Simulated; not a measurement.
# Si2LuPt2, r2SCAN: a self-consistent calculation at fixed positions

Program: an electronic-structure code (development build), plane waves with its own PAW datasets. The cell is strained, with displaced atoms. It was generated, and needn't be a real material.

## Input

Lengths are in Å, energies in eV and positions fractional. Keys for the starting density, mixing and convergence are left out.

```yaml
crystal:
  lattice:
    - [0.058898, 4.046538, -0.049234]
    - [4.148177, 0.058898, -0.147917]
    - [2.283029, 2.112461, -5.049545]
  atoms:
    - { symbol: Si, position: [0.391105, 0.373394, 0.244558] }
    - { symbol: Si, position: [0.667371, 0.650865, 0.733929] }
    - { symbol: Lu, position: [0.968468, 0.985792, 0.017699] }
    - { symbol: Pt, position: [0.755785, 0.263648, 0.491239] }
    - { symbol: Pt, position: [0.261359, 0.740013, 0.509095] }
kpoints:
  mp_grid: { grid: [5, 5, 4], shift: [0.0, 0.5, 0.0] }
magnetization:
  spin_polarized: false
scf:
  occupations: { method: cold, width: 0.0128 }
  lower_state_search: "off"
hamiltonian:
  pseudopotentials: { kind: paw }
  xc: r2scan
basis:
  ecutwfc: 500
```

## Result

- Free energy: -41099.8385 eV per cell, -8219.9677 eV per atom (its zero depends on the PAW datasets)
- Energy extrapolated to zero smearing: -41099.8385 eV per cell
- Valence electrons: 69
- k-points at the start of the run: 51
- Spin: not polarised

Electrons near each atom are the smooth valence density's integral over a sphere (radii in Å: Si 1.40, Lu 1.40, Pt 1.40). The spheres may overlap, only waves up to 11 Å⁻¹ are summed, and the values aren't ionic charges.

| Atom | Electrons |
|---|---|
| Si 1 | 3.96 |
| Si 2 | 4.15 |
| Lu 3 | 22.80 |
| Pt 4 | 17.46 |
| Pt 5 | 17.47 |

Long-wave Fourier components of the smooth valence density, as its integral over the cell times exp(-iG·r), in electrons:

| h k l | d, Å | Re | Im |
|---|---|---|---|
| 0 0 1 | 4.941 | -8.60 | -2.34 |
| 0 1 1 | 3.918 | 17.2 | -0.41 |
| 1 0 1 | 3.773 | 18.4 | 1.91 |
| 0 1 0 | 3.724 | 14.9 | 1.91 |
| 1 0 0 | 3.714 | 16.1 | 4.24 |
| 1 1 1 | 2.933 | -2.75 | 3.99 |
| 1 -1 0 | 2.854 | -2.40 | 2.47 |
| 0 1 2 | 2.672 | 17.6 | -2.07 |
| 1 1 2 | 2.600 | 34.4 | -0.24 |
| 1 0 2 | 2.583 | 14.0 | -0.29 |
| 1 0 -1 | 2.526 | 14.6 | 4.49 |
| 1 -1 -1 | 2.507 | 32.7 | 2.60 |
| 0 1 -1 | 2.492 | 17.9 | 2.88 |
| 0 0 2 | 2.470 | 31.1 | -3.52 |

This state isn't known to be the ground state.
